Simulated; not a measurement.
# ThTi2O6, PBEsol +U: a self-consistent calculation at fixed positions

Program: an electronic-structure code (development build), plane waves with its own PAW datasets. The cell is strained, with displaced atoms. It was generated, and needn't be a real material.

## Input

Lengths are in Å, energies in eV and positions fractional. Keys for the starting density, mixing and convergence are left out.

```yaml
crystal:
  lattice:
    - [0.026011, 3.709028, 0.030394]
    - [4.941593, -1.821126, -0.090682]
    - [-1.424439, 1.795209, -6.165273]
  atoms:
    - { symbol: Th, position: [0.968804, 0.015984, 0.005661] }
    - { symbol: Ti, position: [0.794, 0.234308, 0.620666] }
    - { symbol: Ti, position: [0.159704, 0.770667, 0.395953] }
    - { symbol: O, position: [0.985844, 0.640204, 0.679076] }
    - { symbol: O, position: [0.036493, 0.373089, 0.308724] }
    - { symbol: O, position: [0.64362, 0.186284, 0.877722] }
    - { symbol: O, position: [0.360515, 0.800834, 0.117944] }
    - { symbol: O, position: [0.284593, 0.163027, 0.585254] }
    - { symbol: O, position: [0.721851, 0.842083, 0.40276] }
kpoints:
  mp_grid: { grid: [5, 4, 3], shift: [0.5, 0.5, 0.5] }
magnetization:
  spin_polarized: true
scf:
  occupations: { method: fermi_dirac }
hamiltonian:
  pseudopotentials: { kind: paw }
  xc: pbesol
  hubbard:
    projectors: all-electron-ortho-atomic
    sites: [{ species: Ti, l: d, u_eff: 3.61 }]
    double_counting: amf
basis:
  ecutwfc: 420
```

## Result

- Free energy: -21382.8927 eV per cell, -2375.8770 eV per atom (its zero depends on the PAW datasets)
- Energy extrapolated to zero smearing: -21382.8927 eV per cell
- Valence electrons: 72
- k-points at the start of the run: 30
- Spin: collinear, with every site's spin moment under 0.01 μB

Electrons near each atom are the smooth valence density's integral over a sphere (radii in Å: Th 1.40, Ti 1.40, O 0.95). The spheres may overlap, only waves up to 11 Å⁻¹ are summed, and the values aren't ionic charges.

| Atom | Electrons |
|---|---|
| Th 1 | 8.76 |
| Ti 2 | 12.47 |
| Ti 3 | 12.46 |
| O 4 | 5.67 |
| O 5 | 5.68 |
| O 6 | 5.91 |
| O 7 | 5.80 |
| O 8 | 5.79 |
| O 9 | 5.80 |

Long-wave Fourier components of the smooth valence density, as its integral over the cell times exp(-iG·r), in electrons:

| h k l | d, Å | Re | Im |
|---|---|---|---|
| 0 0 1 | 6.201 | -12.6 | 0.03 |
| 0 1 0 | 4.843 | 11.8 | -0.36 |
| 0 1 -1 | 4.281 | -9.95 | -1.28 |
| 0 1 1 | 3.477 | 18.6 | -0.75 |
| 1 0 0 | 3.428 | 12.7 | 1.32 |
| 1 -1 1 | 3.378 | 12.3 | 2.01 |
| 1 -1 0 | 3.275 | -15.8 | -0.14 |
| 1 0 1 | 3.269 | -17.1 | -0.30 |
| 0 0 2 | 3.100 | 4.39 | -0.74 |
| 0 1 -2 | 2.905 | 17.5 | 0.34 |
| 1 0 -1 | 2.788 | 2.38 | 1.91 |
| 1 -1 2 | 2.732 | 5.45 | 0.65 |
| 1 -1 -1 | 2.575 | -4.97 | 4.70 |
| 1 0 2 | 2.548 | -4.06 | 0.31 |

This state isn't known to be the ground state.
